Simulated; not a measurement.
# K2PbVF6, PBE +U: a self-consistent calculation at fixed positions

Program: an electronic-structure code (development build), plane waves with its own PAW datasets. The cell is a known structure type with other elements put in, at an estimated volume. It was generated, and needn't be a real material.

## Input

Lengths are in Å, energies in eV and positions fractional. Keys for the starting density, mixing and convergence are left out.

```yaml
crystal:
  lattice:
    - [0.0, 4.12921593, 4.12921593]
    - [4.12921593, 0.0, 4.12921593]
    - [4.12921593, 4.12921593, 0.0]
  atoms:
    - { symbol: K, position: [0.25, 0.25, 0.25] }
    - { symbol: K, position: [0.75, 0.75, 0.75] }
    - { symbol: Pb, position: [0.5, 0.5, 0.5] }
    - { symbol: V, position: [0.0, 0.0, 0.0] }
    - { symbol: F, position: [0.7775, 0.2225, 0.2225] }
    - { symbol: F, position: [0.2225, 0.7775, 0.2225] }
    - { symbol: F, position: [0.2225, 0.7775, 0.7775] }
    - { symbol: F, position: [0.7775, 0.2225, 0.7775] }
    - { symbol: F, position: [0.2225, 0.2225, 0.7775] }
    - { symbol: F, position: [0.7775, 0.7775, 0.2225] }
kpoints:
  mp_grid: { grid: [4, 4, 4], shift: [0.0, 0.0, 0.0] }
magnetization:
  spin_polarized: false
scf:
  occupations: { method: methfessel_paxton, width: 0.1233 }
hamiltonian:
  pseudopotentials: { kind: paw }
  xc: pbe
  hubbard:
    projectors: all-electron-ortho-atomic
    sites: [{ species: V, l: d, u: 2.83, j: 0.43 }]
basis:
  ecutwfc: 420
```

## Result

- Free energy: -22746.5460 eV per cell, -2274.6546 eV per atom (its zero depends on the PAW datasets)
- Energy extrapolated to zero smearing: -22746.5422 eV per cell
- Valence electrons: 87
- k-points at the start of the run: 36 (the crystal's symmetry wasn't imposed)
- Spin: not polarised

Electrons near each atom are the smooth valence density's integral over a sphere (radii in Å: K 1.40, Pb 1.40, V 1.40, F 0.96). The spheres may overlap, only waves up to 11 Å⁻¹ are summed, and the values aren't ionic charges.

| Atom | Electrons |
|---|---|
| K 1 | 7.85 |
| K 2 | 7.85 |
| Pb 3 | 12.10 |
| V 4 | 14.37 |
| F 5 | 6.79 |
| F 6 | 6.79 |
| F 7 | 6.79 |
| F 8 | 6.79 |
| F 9 | 6.79 |
| F 10 | 6.79 |

Eigenvalues of the Hubbard occupation matrices (for one spin):

- V 4 3d: 0.10 0.18 0.18 0.66 0.67

Long-wave Fourier components of the smooth valence density, as its integral over the cell times exp(-iG·r), in electrons:

| h k l | d, Å | Re | Im |
|---|---|---|---|
| 0 0 1 | 4.768 | 6.67 | 0.00 |
| 0 1 0 | 4.768 | 6.67 | 0.00 |
| 1 0 0 | 4.768 | 6.72 | 0.00 |
| 1 1 1 | 4.768 | 6.67 | 0.00 |
| 0 1 1 | 4.129 | 20.2 | 0.00 |
| 1 0 1 | 4.129 | 20.2 | 0.00 |
| 1 1 0 | 4.129 | 20.2 | 0.00 |
| 0 1 -1 | 2.920 | 15.7 | 0.00 |
| 1 0 -1 | 2.920 | 15.8 | 0.00 |
| 1 1 2 | 2.920 | 15.7 | 0.00 |
| 1 2 1 | 2.920 | 15.7 | 0.00 |
| 1 -1 0 | 2.920 | 15.8 | 0.00 |
| 2 1 1 | 2.920 | 15.8 | 0.00 |
| 1 1 -1 | 2.490 | -0.29 | 0.00 |

This state isn't known to be the ground state.
